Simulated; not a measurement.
# NdS2Rb, a composed functional: a self-consistent calculation at fixed positions

Program: an electronic-structure code (development build), plane waves with its own PAW datasets. The cell is disordered. It was generated, and needn't be a real material.

## Input

Lengths are in Å, energies in eV and positions fractional. Keys for the starting density, mixing and convergence are left out.

```yaml
crystal:
  lattice:
    - [4.617708, -0.732915, 0.704653]
    - [0.30805, 4.887709, -0.702018]
    - [0.299749, 0.566838, 5.308993]
  atoms:
    - { symbol: Nd, position: [0.176575, 0.567436, 0.539861] }
    - { symbol: S, position: [0.67305, 0.87402, 0.719827] }
    - { symbol: S, position: [0.71274, 0.510626, 0.03692] }
    - { symbol: Rb, position: [0.124706, 0.06779, 0.048328] }
kpoints:
  mp_grid: { grid: [4, 4, 4], shift: [0.5, 0.5, 0.0] }
magnetization:
  spin_polarized: false
scf:
  occupations: { method: fermi_dirac }
  lower_state_search: "off"
hamiltonian:
  pseudopotentials: { kind: paw }
  xc: { exchange: { pbe: 0.19, rpw86: 0.81 }, correlation: pbe }
basis:
  ecutwfc: 420
```

## Result

- Free energy: -12504.8016 eV per cell, -3126.2004 eV per atom (its zero depends on the PAW datasets)
- Energy extrapolated to zero smearing: -12504.4766 eV per cell
- Valence electrons: 35
- k-points at the start of the run: 32
- Spin: not polarised

Electrons near each atom are the smooth valence density's integral over a sphere (radii in Å: Nd 1.40, S 1.32, Rb 1.40). The spheres may overlap, only waves up to 11 Å⁻¹ are summed, and the values aren't ionic charges.

| Atom | Electrons |
|---|---|
| Nd 1 | 11.44 |
| S 2 | 5.24 |
| S 3 | 5.21 |
| Rb 4 | 7.52 |

Long-wave Fourier components of the smooth valence density, as its integral over the cell times exp(-iG·r), in electrons:

| h k l | d, Å | Re | Im |
|---|---|---|---|
| 0 0 1 | 5.254 | 0.02 | 4.10 |
| 0 1 0 | 4.915 | -4.57 | 5.00 |
| 1 0 0 | 4.618 | 5.56 | -4.68 |
| 1 0 1 | 3.836 | -2.06 | 4.85 |
| 0 1 -1 | 3.611 | 11.5 | -5.61 |
| 0 1 1 | 3.568 | 3.80 | -5.47 |
| 1 -1 0 | 3.566 | 0.58 | 3.19 |
| 1 1 0 | 3.196 | -1.01 | 0.86 |
| 1 0 -1 | 3.190 | 0.83 | 6.66 |
| 1 -1 1 | 3.181 | 4.95 | -11.1 |
| 1 1 1 | 2.888 | -1.49 | -14.9 |
| 1 -1 -1 | 2.763 | 12.1 | -5.64 |
| 0 0 2 | 2.627 | 7.70 | -6.38 |
| 1 1 -1 | 2.596 | 5.24 | -7.95 |

This state isn't known to be the ground state.
